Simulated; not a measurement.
# Se2K3NaO8, a composed functional: a self-consistent calculation at fixed positions

Program: an electronic-structure code (development build), plane waves with its own PAW datasets. The cell is strained, with displaced atoms. It was generated, and needn't be a real material.

## Input

Lengths are in Å, energies in eV and positions fractional. Keys for the starting density, mixing and convergence are left out.

```yaml
crystal:
  lattice:
    - [5.898741, -0.184074, -0.262623]
    - [-3.108783, 5.390033, 0.147829]
    - [-0.335815, 0.024389, 7.365825]
  atoms:
    - { symbol: Se, position: [0.320085, 0.64426, 0.256942] }
    - { symbol: Se, position: [0.677269, 0.331025, 0.746284] }
    - { symbol: K, position: [0.33683, 0.689207, 0.806396] }
    - { symbol: K, position: [0.656876, 0.350459, 0.184414] }
    - { symbol: K, position: [0.002451, 0.965331, 0.480268] }
    - { symbol: Na, position: [0.982144, 0.989933, 0.053514] }
    - { symbol: O, position: [0.361283, 0.693388, 0.490691] }
    - { symbol: O, position: [0.67945, 0.352922, 0.550857] }
    - { symbol: O, position: [0.168554, 0.377089, 0.182899] }
    - { symbol: O, position: [0.635536, 0.808487, 0.180725] }
    - { symbol: O, position: [0.178169, 0.781824, 0.187564] }
    - { symbol: O, position: [0.345553, 0.140066, 0.818539] }
    - { symbol: O, position: [0.839245, 0.624695, 0.780258] }
    - { symbol: O, position: [0.831761, 0.21167, 0.819131] }
kpoints:
  mp_grid: { grid: [4, 4, 3], shift: [0.0, 0.0, 0.0] }
magnetization:
  spin_polarized: false
scf:
  occupations: { method: fermi_dirac }
  lower_state_search: "off"
hamiltonian:
  pseudopotentials: { kind: paw }
  xc:
    exchange: { pbe: { weight: 1.0, kappa: 0.984, mu: 0.1267 } }
    correlation: pbesol
basis:
  ecutwfc: 420
```

## Result

- Free energy: -21368.9255 eV per cell, -1526.3518 eV per atom (its zero depends on the PAW datasets)
- Energy extrapolated to zero smearing: -21368.9255 eV per cell
- Valence electrons: 116
- k-points at the start of the run: 26
- Spin: not polarised

Electrons near each atom are the smooth valence density's integral over a sphere (radii in Å: Se 1.40, K 1.40, Na 1.40, O 0.95). The spheres may overlap, only waves up to 11 Å⁻¹ are summed, and the values aren't ionic charges.

| Atom | Electrons |
|---|---|
| Se 1 | 18.94 |
| Se 2 | 19.99 |
| K 3 | 7.89 |
| K 4 | 7.83 |
| K 5 | 7.81 |
| Na 6 | 8.48 |
| O 7 | 5.66 |
| O 8 | 6.17 |
| O 9 | 5.98 |
| O 10 | 5.73 |
| O 11 | 5.98 |
| O 12 | 5.61 |
| O 13 | 5.89 |
| O 14 | 6.01 |

Long-wave Fourier components of the smooth valence density, as its integral over the cell times exp(-iG·r), in electrons:

| h k l | d, Å | Re | Im |
|---|---|---|---|
| 0 0 1 | 7.344 | 6.63 | -1.52 |
| 0 1 0 | 5.290 | -12.2 | 3.59 |
| 1 -1 0 | 5.273 | -12.7 | -1.48 |
| 1 0 0 | 5.007 | -6.26 | 0.65 |
| 1 -1 -1 | 4.459 | -22.4 | 9.77 |
| 0 1 1 | 4.297 | 27.8 | -2.72 |
| 1 0 -1 | 4.290 | 28.3 | 2.52 |
| 0 1 -1 | 4.288 | -18.3 | -2.60 |
| 1 -1 1 | 4.126 | 28.0 | -5.38 |
| 1 0 1 | 3.999 | -18.1 | -2.90 |
| 0 0 2 | 3.672 | -32.7 | -6.99 |
| 1 -1 -2 | 3.136 | 24.5 | 4.58 |
| 1 -2 0 | 3.108 | 45.3 | -2.98 |
| 1 0 -2 | 3.074 | 10.0 | 2.49 |

This state isn't known to be the ground state.
